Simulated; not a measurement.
# O2, PBE: a self-consistent calculation at fixed positions

Program: an electronic-structure code (development build), plane waves with its own PAW datasets. The system is an isolated atom, molecule or cluster in a periodic box.

## Input

Lengths are in Å, energies in eV and positions fractional. Keys for the starting density, mixing and convergence are left out.

```yaml
crystal:
  lattice:
    - [6.473045, 0.0, 0.0]
    - [0.0, 9.304746, 0.0]
    - [0.0, 0.0, 8.869575]
  atoms:
    - { symbol: O, position: [0.359807, 0.693654, 0.836067] }
    - { symbol: O, position: [0.497347, 0.639831, 0.759247] }
kpoints:
  mp_grid: { grid: [1, 1, 1], shift: [0.0, 0.0, 0.0] }
magnetization:
  spin_polarized: false
scf:
  occupations: { method: fermi_dirac }
  lower_state_search: "off"
hamiltonian:
  pseudopotentials: { kind: paw }
  xc: pbe
basis:
  ecutwfc: 420
```

## Result

- Free energy: -1129.0760 eV per cell, -564.5380 eV per atom (its zero depends on the PAW datasets)
- Energy extrapolated to zero smearing: -1128.9373 eV per cell
- Valence electrons: 12
- k-points at the start of the run: 1
- Spin: not polarised

Electrons near each atom are the smooth valence density's integral over a sphere (radii in Å: O 0.95). The spheres may overlap, only waves up to 11 Å⁻¹ are summed, and the values aren't ionic charges.

| Atom | Electrons |
|---|---|
| O 1 | 5.82 |
| O 2 | 5.82 |

Long-wave Fourier components of the smooth valence density, as its integral over the cell times exp(-iG·r), in electrons:

| h k l | d, Å | Re | Im |
|---|---|---|---|
| 0 1 0 | 9.305 | -5.68 | 9.84 |
| 0 0 1 | 8.870 | 3.29 | 10.7 |
| 1 0 0 | 6.473 | -9.03 | -4.35 |
| 0 1 1 | 6.420 | -9.86 | -2.24 |
| 0 1 -1 | 6.420 | 7.50 | 8.08 |
| 1 1 0 | 5.314 | 8.49 | -5.79 |
| 1 -1 0 | 5.314 | 0.65 | 8.72 |
| 1 0 1 | 5.229 | 1.55 | -10.3 |
| 1 0 -1 | 5.229 | -5.60 | 6.04 |
| 0 2 0 | 4.652 | -4.85 | -8.39 |
| 1 1 1 | 4.558 | 7.99 | 6.36 |
| 1 1 -1 | 4.558 | -2.63 | -8.52 |
| 1 -1 1 | 4.558 | -8.89 | 3.49 |
| 1 -1 -1 | 4.558 | 6.54 | 1.50 |

This state isn't known to be the ground state.
